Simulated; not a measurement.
# F4S2Yb4, PBE: a self-consistent calculation at fixed positions

Program: an electronic-structure code (development build), plane waves with its own PAW datasets. The cell is a crystal's, with a point defect. It was generated, and needn't be a real material.

## Input

Lengths are in Å, energies in eV and positions fractional. Keys for the starting density, mixing and convergence are left out.

```yaml
crystal:
  lattice:
    - [0.002227, 3.810478, 0.033906]
    - [4.179209, 0.002227, -0.022524]
    - [2.14589, 1.8233, -9.867617]
  atoms:
    - { symbol: F, position: [0.938308, 0.467567, 0.150951] }
    - { symbol: F, position: [0.430309, 0.9216, 0.170159] }
    - { symbol: F, position: [0.098634, 0.589224, 0.847012] }
    - { symbol: F, position: [0.545119, 0.064009, 0.83158] }
    - { symbol: S, position: [0.154707, 0.16985, 0.624801] }
    - { symbol: S, position: [0.799263, 0.817192, 0.379886] }
    - { symbol: Yb, position: [0.016778, 0.978141, 0.011795] }
    - { symbol: Yb, position: [0.324631, 0.315719, 0.328485] }
    - { symbol: Yb, position: [0.632328, 0.676633, 0.69498] }
    - { symbol: Yb, position: [0.49778, 0.467874, 0.040053] }
kpoints:
  mp_grid: { grid: [5, 5, 2], shift: [0.5, 0.0, 0.5] }
magnetization:
  spin_polarized: false
scf:
  occupations: { method: fermi_dirac }
  lower_state_search: "off"
hamiltonian:
  pseudopotentials: { kind: paw }
  xc: pbe
basis:
  ecutwfc: 420
```

## Result

- Free energy: -60227.9244 eV per cell, -6022.7924 eV per atom (its zero depends on the PAW datasets)
- Energy extrapolated to zero smearing: -60227.7414 eV per cell
- Valence electrons: 136
- k-points at the start of the run: 25
- Spin: not polarised

Electrons near each atom are the smooth valence density's integral over a sphere (radii in Å: F 0.96, S 1.32, Yb 1.40). The spheres may overlap, only waves up to 11 Å⁻¹ are summed, and the values aren't ionic charges.

| Atom | Electrons |
|---|---|
| F 1 | 6.78 |
| F 2 | 6.72 |
| F 3 | 6.70 |
| F 4 | 6.69 |
| S 5 | 5.35 |
| S 6 | 5.37 |
| Yb 7 | 22.37 |
| Yb 8 | 22.03 |
| Yb 9 | 21.97 |
| Yb 10 | 22.54 |

Long-wave Fourier components of the smooth valence density, as its integral over the cell times exp(-iG·r), in electrons:

| h k l | d, Å | Re | Im |
|---|---|---|---|
| 0 0 1 | 9.872 | 32.7 | -5.86 |
| 0 0 2 | 4.936 | 0.49 | -8.81 |
| 0 1 1 | 4.098 | -22.6 | 5.66 |
| 0 1 0 | 4.079 | -12.3 | 1.05 |
| 1 0 0 | 3.753 | -18.4 | -6.68 |
| 1 0 1 | 3.729 | -15.0 | -1.64 |
| 0 1 2 | 3.546 | 26.9 | 0.94 |
| 0 1 -1 | 3.510 | 28.5 | -0.44 |
| 1 0 -1 | 3.322 | 27.6 | 0.66 |
| 0 0 3 | 3.291 | 43.8 | -23.3 |
| 1 0 2 | 3.273 | 34.2 | 2.72 |
| 0 1 3 | 2.886 | 1.83 | 6.29 |
| 0 1 -2 | 2.854 | -6.69 | -9.53 |
| 1 1 1 | 2.817 | 47.5 | 4.04 |

This state isn't known to be the ground state.
